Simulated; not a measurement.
# Sc2Si2Sm2, a composed functional: a self-consistent calculation at fixed positions

Program: an electronic-structure code (development build), plane waves with its own PAW datasets. The cell matches entry 1536911 of the Crystallography Open Database, at 1.029 times its volume per atom.

## Input

Lengths are in Å, energies in eV and positions fractional. Keys for the starting density, mixing and convergence are left out.

```yaml
crystal:
  lattice:
    - [0.0, 4.295665, 0.0]
    - [4.295665, 0.0, 0.0]
    - [2.147833, 2.147833, -7.854353]
  atoms:
    - { symbol: Sc, position: [0.5, 0.0, 0.0] }
    - { symbol: Sc, position: [0.0, 0.5, 0.0] }
    - { symbol: Si, position: [0.12, 0.12, 0.76] }
    - { symbol: Si, position: [0.88, 0.88, 0.24] }
    - { symbol: Sm, position: [0.3249, 0.3249, 0.3502] }
    - { symbol: Sm, position: [0.6751, 0.6751, 0.6498] }
kpoints:
  mp_grid: { grid: [4, 4, 3], shift: [0.0, 0.0, 0.5] }
magnetization:
  spin_polarized: false
scf:
  occupations: { method: fermi_dirac, width: 0.0145 }
  lower_state_search: "off"
hamiltonian:
  pseudopotentials: { kind: paw }
  xc: { exchange: rpw86, correlation: pbe }
basis:
  ecutwfc: 420
```

## Result

- Free energy: -22213.0277 eV per cell, -3702.1713 eV per atom (its zero depends on the PAW datasets)
- Energy extrapolated to zero smearing: -22213.0145 eV per cell
- Valence electrons: 62
- k-points at the start of the run: 17
- Spin: not polarised

Electrons near each atom are the smooth valence density's integral over a sphere (radii in Å: Sc 1.40, Si 1.40, Sm 1.40). The spheres may overlap, only waves up to 11 Å⁻¹ are summed, and the values aren't ionic charges.

| Atom | Electrons |
|---|---|
| Sc 1 | 9.60 |
| Sc 2 | 9.60 |
| Si 3 | 3.34 |
| Si 4 | 3.34 |
| Sm 5 | 13.66 |
| Sm 6 | 13.66 |

Long-wave Fourier components of the smooth valence density, as its integral over the cell times exp(-iG·r), in electrons:

| h k l | d, Å | Re | Im |
|---|---|---|---|
| 0 0 1 | 7.854 | 3.52 | 0.00 |
| 0 1 0 | 4.144 | -6.97 | 0.00 |
| 0 1 1 | 4.144 | -6.97 | 0.00 |
| 1 0 0 | 4.144 | -6.97 | 0.00 |
| 1 0 1 | 4.144 | -6.97 | 0.00 |
| 0 0 2 | 3.927 | 4.67 | 0.00 |
| 0 1 2 | 3.321 | 16.8 | 0.00 |
| 0 1 -1 | 3.321 | 16.8 | 0.00 |
| 1 0 2 | 3.321 | 16.8 | 0.00 |
| 1 0 -1 | 3.321 | 16.8 | 0.00 |
| 1 -1 0 | 3.038 | 7.17 | 0.00 |
| 1 1 1 | 3.038 | 7.14 | 0.00 |
| 1 -1 1 | 2.833 | -21.5 | 0.00 |
| 1 -1 -1 | 2.833 | -21.5 | 0.00 |

A later search on this cell and these settings reached a state 50 meV per atom lower, so the state above isn't the ground state.
